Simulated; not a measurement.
# Ru3Zr3Si3, PBEsol: a self-consistent calculation at fixed positions

Program: an electronic-structure code (development build), plane waves with its own PAW datasets. The cell matches entry 1527597 of the Crystallography Open Database, at 1.012 times its volume per atom.

## Input

Lengths are in Å, energies in eV and positions fractional. Keys for the starting density, mixing and convergence are left out.

```yaml
crystal:
  lattice:
    - [3.354929, 5.810907, 0.0]
    - [-3.354929, 5.810907, 0.0]
    - [0.0, 0.0, 3.686015]
  atoms:
    - { symbol: Ru, position: [0.248, 0.752, 0.0] }
    - { symbol: Ru, position: [0.752, 0.0, 0.0] }
    - { symbol: Ru, position: [0.0, 0.248, 0.0] }
    - { symbol: Zr, position: [0.58, 0.42, 0.5] }
    - { symbol: Zr, position: [0.42, 0.0, 0.5] }
    - { symbol: Zr, position: [0.0, 0.58, 0.5] }
    - { symbol: Si, position: [0.0, 0.0, 0.5] }
    - { symbol: Si, position: [0.3333, 0.3334, 0.0] }
    - { symbol: Si, position: [0.6667, 0.6666, 0.0] }
kpoints:
  mp_grid: { grid: [3, 3, 5], shift: [0.0, 0.0, 0.5] }
magnetization:
  spin_polarized: false
scf:
  occupations: { method: gaussian, width: 0.0545 }
  lower_state_search: "off"
hamiltonian:
  pseudopotentials: { kind: paw }
  xc: pbesol
basis:
  ecutwfc: 420
```

## Result

- Free energy: -31708.6768 eV per cell, -3523.1863 eV per atom (its zero depends on the PAW datasets)
- Energy extrapolated to zero smearing: -31708.6722 eV per cell
- Valence electrons: 96
- k-points at the start of the run: 12
- Spin: not polarised

Electrons near each atom are the smooth valence density's integral over a sphere (radii in Å: Ru 1.40, Zr 1.40, Si 1.40). The spheres may overlap, only waves up to 11 Å⁻¹ are summed, and the values aren't ionic charges.

| Atom | Electrons |
|---|---|
| Ru 1 | 15.32 |
| Ru 2 | 15.32 |
| Ru 3 | 15.32 |
| Zr 4 | 10.13 |
| Zr 5 | 10.13 |
| Zr 6 | 10.13 |
| Si 7 | 3.96 |
| Si 8 | 3.81 |
| Si 9 | 3.81 |

Long-wave Fourier components of the smooth valence density, as its integral over the cell times exp(-iG·r), in electrons:

| h k l | d, Å | Re | Im |
|---|---|---|---|
| 0 1 0 | 5.811 | 6.89 | 0.00 |
| 1 0 0 | 5.811 | 6.89 | 0.00 |
| 1 1 0 | 5.811 | 6.89 | 0.00 |
| 0 0 1 | 3.686 | 13.9 | 0.00 |
| 1 2 0 | 3.355 | -14.1 | 8.96 |
| 1 -1 0 | 3.355 | -14.1 | 8.96 |
| 2 1 0 | 3.355 | -14.1 | -8.96 |
| 0 1 1 | 3.113 | 12.4 | 0.00 |
| 0 1 -1 | 3.113 | 12.4 | 0.00 |
| 1 0 1 | 3.113 | 12.5 | 0.00 |
| 1 0 -1 | 3.113 | 12.5 | 0.00 |
| 1 1 1 | 3.113 | 12.5 | 0.00 |
| 1 1 -1 | 3.113 | 12.5 | 0.00 |
| 0 2 0 | 2.905 | 2.32 | 0.00 |

This state isn't known to be the ground state.
